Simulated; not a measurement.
# La2Pb6, PBE: a self-consistent calculation at fixed positions

Program: an electronic-structure code (development build), plane waves with its own PAW datasets. The cell is strained, with displaced atoms. It was generated, and needn't be a real material.

## Input

Lengths are in Å, energies in eV and positions fractional. Keys for the starting density, mixing and convergence are left out.

```yaml
crystal:
  lattice:
    - [9.992383, 0.029548, 0.008396]
    - [0.014774, 5.014515, 0.02245]
    - [0.004198, 0.02245, 4.984263]
  atoms:
    - { symbol: La, position: [0.001755, 0.003084, 0.999485] }
    - { symbol: La, position: [0.504624, 0.004279, 0.007472] }
    - { symbol: Pb, position: [0.002478, 0.493524, 0.502036] }
    - { symbol: Pb, position: [0.495599, 0.489989, 0.503651] }
    - { symbol: Pb, position: [0.248789, 0.00925, 0.505305] }
    - { symbol: Pb, position: [0.753778, 0.998138, 0.507115] }
    - { symbol: Pb, position: [0.2473, 0.503262, 0.010295] }
    - { symbol: Pb, position: [0.75731, 0.493971, 0.988448] }
kpoints:
  mp_grid: { grid: [2, 4, 4], shift: [0.5, 0.5, 0.0] }
magnetization:
  spin_polarized: false
scf:
  occupations: { method: fermi_dirac }
  lower_state_search: "off"
hamiltonian:
  pseudopotentials: { kind: paw }
  xc: pbe
basis:
  ecutwfc: 420
```

## Result

- Free energy: -83942.3055 eV per cell, -10492.7882 eV per atom (its zero depends on the PAW datasets)
- Energy extrapolated to zero smearing: -83942.2207 eV per cell
- Valence electrons: 106
- k-points at the start of the run: 16
- Spin: not polarised

Electrons near each atom are the smooth valence density's integral over a sphere (radii in Å: La 1.40, Pb 1.40). The spheres may overlap, only waves up to 11 Å⁻¹ are summed, and the values aren't ionic charges.

| Atom | Electrons |
|---|---|
| La 1 | 8.20 |
| La 2 | 8.18 |
| Pb 3 | 12.03 |
| Pb 4 | 12.02 |
| Pb 5 | 12.02 |
| Pb 6 | 12.02 |
| Pb 7 | 12.02 |
| Pb 8 | 12.02 |

Long-wave Fourier components of the smooth valence density, as its integral over the cell times exp(-iG·r), in electrons:

| h k l | d, Å | Re | Im |
|---|---|---|---|
| 1 0 0 | 9.992 | 1.24 | -0.40 |
| 0 1 0 | 5.014 | -7.19 | -2.16 |
| 2 0 0 | 4.996 | -7.19 | 0.66 |
| 0 0 1 | 4.984 | -7.26 | 1.00 |
| 1 1 0 | 4.492 | -0.46 | 0.85 |
| 1 -1 0 | 4.471 | -0.18 | 0.33 |
| 1 0 1 | 4.463 | -1.16 | 0.82 |
| 1 0 -1 | 4.457 | 1.84 | 0.28 |
| 0 1 1 | 3.551 | -7.28 | 1.00 |
| 2 1 0 | 3.550 | -7.35 | -1.44 |
| 2 0 1 | 3.531 | -7.44 | -1.04 |
| 2 -1 0 | 3.529 | -7.42 | -0.24 |
| 2 0 -1 | 3.526 | -7.22 | 0.26 |
| 0 1 -1 | 3.519 | -7.42 | 0.82 |

This state isn't known to be the ground state.
